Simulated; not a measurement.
# Sn4Lu2Au2Pt6, r2SCAN: a self-consistent calculation at fixed positions

Program: an electronic-structure code (development build), plane waves with its own PAW datasets. The cell is a stack of two films. It was generated, and needn't be a real material.

## Input

Lengths are in Å, energies in eV and positions fractional. Keys for the starting density, mixing and convergence are left out.

```yaml
crystal:
  lattice:
    - [4.36061, -0.021261, 0.011504]
    - [-0.021261, 4.383432, 0.003756]
    - [0.039323, 0.012839, 14.764468]
  atoms:
    - { symbol: Sn, position: [0.879039, 0.753217, 0.063181] }
    - { symbol: Sn, position: [0.406824, 0.271254, 0.308871] }
    - { symbol: Lu, position: [0.407615, 0.228993, 0.064788] }
    - { symbol: Lu, position: [0.86824, 0.767771, 0.311576] }
    - { symbol: Au, position: [0.921266, 0.264569, 0.187288] }
    - { symbol: Au, position: [0.440206, 0.749674, 0.424147] }
    - { symbol: Pt, position: [0.783511, 0.568328, 0.562877] }
    - { symbol: Pt, position: [0.843893, 0.559704, 0.814207] }
    - { symbol: Pt, position: [0.285767, 0.518891, 0.665046] }
    - { symbol: Pt, position: [0.32439, 0.559231, 0.930341] }
    - { symbol: Pt, position: [0.781453, 0.037677, 0.678176] }
    - { symbol: Pt, position: [0.826088, 0.098158, 0.924008] }
    - { symbol: Sn, position: [0.303052, 0.0877, 0.553324] }
    - { symbol: Sn, position: [0.323714, 0.078668, 0.798352] }
kpoints:
  mp_grid: { grid: [4, 4, 2], shift: [0.5, 0.0, 0.0] }
magnetization:
  spin_polarized: false
scf:
  occupations: { method: fermi_dirac }
  lower_state_search: "off"
hamiltonian:
  pseudopotentials: { kind: paw }
  xc: r2scan
basis:
  ecutwfc: 500
```

## Result

- Free energy: -155193.6597 eV per cell, -11085.2614 eV per atom (its zero depends on the PAW datasets)
- Energy extrapolated to zero smearing: -155193.5490 eV per cell
- Valence electrons: 252
- k-points at the start of the run: 16
- Spin: not polarised

Electrons near each atom are the smooth valence density's integral over a sphere (radii in Å: Sn 1.40, Lu 1.40, Au 1.40, Pt 1.40). The spheres may overlap, only waves up to 11 Å⁻¹ are summed, and the values aren't ionic charges.

| Atom | Electrons |
|---|---|
| Sn 1 | 12.43 |
| Sn 2 | 12.44 |
| Lu 3 | 23.11 |
| Lu 4 | 23.03 |
| Au 5 | 18.11 |
| Au 6 | 18.20 |
| Pt 7 | 17.01 |
| Pt 8 | 16.96 |
| Pt 9 | 17.09 |
| Pt 10 | 17.06 |
| Pt 11 | 17.00 |
| Pt 12 | 17.11 |
| Sn 13 | 12.36 |
| Sn 14 | 12.23 |

Long-wave Fourier components of the smooth valence density, as its integral over the cell times exp(-iG·r), in electrons:

| h k l | d, Å | Re | Im |
|---|---|---|---|
| 0 0 1 | 14.764 | 8.33 | 10.9 |
| 0 0 2 | 7.382 | -1.63 | -1.01 |
| 0 0 3 | 4.921 | 25.1 | 10.8 |
| 0 1 0 | 4.383 | -7.36 | -4.04 |
| 1 0 0 | 4.360 | -2.75 | 13.2 |
| 0 1 1 | 4.204 | 3.11 | -38.9 |
| 0 1 -1 | 4.200 | 1.41 | -27.2 |
| 1 0 1 | 4.188 | 14.9 | -4.28 |
| 1 0 -1 | 4.176 | 3.12 | 3.09 |
| 0 1 2 | 3.772 | -35.2 | 4.65 |
| 0 1 -2 | 3.766 | 32.1 | 5.26 |
| 1 0 2 | 3.763 | -29.6 | -22.5 |
| 1 0 -2 | 3.746 | -26.4 | -12.3 |
| 0 0 4 | 3.691 | -16.0 | -26.4 |

This state isn't known to be the ground state.
